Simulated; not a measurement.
# Sn2LaNi2, a composed functional: a self-consistent calculation at fixed positions

Program: an electronic-structure code (development build), plane waves with its own PAW datasets. The cell is strained, with displaced atoms. It was generated, and needn't be a real material.

## Input

Lengths are in Å, energies in eV and positions fractional. Keys for the starting density, mixing and convergence are left out.

```yaml
crystal:
  lattice:
    - [0.006287, 4.473428, 0.002044]
    - [4.502484, 0.006287, 0.002714]
    - [2.251286, 2.237523, -5.150556]
  atoms:
    - { symbol: Sn, position: [0.371865, 0.426219, 0.212584] }
    - { symbol: Sn, position: [0.655349, 0.608971, 0.741899] }
    - { symbol: La, position: [0.016366, 0.031712, 0.999872] }
    - { symbol: Ni, position: [0.772755, 0.274445, 0.493806] }
    - { symbol: Ni, position: [0.264028, 0.706501, 0.497565] }
kpoints:
  mp_grid: { grid: [5, 4, 4], shift: [0.5, 0.0, 0.0] }
magnetization:
  spin_polarized: false
scf:
  occupations: { method: fermi_dirac }
  lower_state_search: "off"
hamiltonian:
  pseudopotentials: { kind: paw }
  xc: { exchange: { b88: 0.26, rpw86: 0.74 }, correlation: pbe }
basis:
  ecutwfc: 420
```

## Result

- Free energy: -30155.3372 eV per cell, -6031.0674 eV per atom (its zero depends on the PAW datasets)
- Energy extrapolated to zero smearing: -30155.2655 eV per cell
- Valence electrons: 75
- k-points at the start of the run: 42
- Spin: not polarised

Electrons near each atom are the smooth valence density's integral over a sphere (radii in Å: Sn 1.40, La 1.40, Ni 1.38). The spheres may overlap, only waves up to 11 Å⁻¹ are summed, and the values aren't ionic charges.

| Atom | Electrons |
|---|---|
| Sn 1 | 12.63 |
| Sn 2 | 12.66 |
| La 3 | 8.17 |
| Ni 4 | 17.58 |
| Ni 5 | 17.61 |

Long-wave Fourier components of the smooth valence density, as its integral over the cell times exp(-iG·r), in electrons:

| h k l | d, Å | Re | Im |
|---|---|---|---|
| 0 0 1 | 5.153 | -23.0 | -0.58 |
| 0 1 0 | 4.128 | -17.6 | 0.27 |
| 0 1 1 | 4.124 | -0.46 | -1.10 |
| 1 0 0 | 4.105 | -5.88 | 0.36 |
| 1 0 1 | 4.102 | -11.4 | -1.56 |
| 1 1 1 | 3.178 | -6.06 | -1.43 |
| 1 -1 0 | 3.169 | -6.57 | 5.65 |
| 0 1 -1 | 2.733 | 15.8 | -2.21 |
| 0 1 2 | 2.729 | 9.06 | 0.67 |
| 1 0 -1 | 2.726 | 12.7 | -2.61 |
| 1 0 2 | 2.723 | 10.3 | 1.07 |
| 1 1 0 | 2.707 | 29.7 | -2.67 |
| 1 1 2 | 2.703 | 29.5 | -0.88 |
| 1 -1 1 | 2.700 | 34.0 | -2.45 |

This state isn't known to be the ground state.
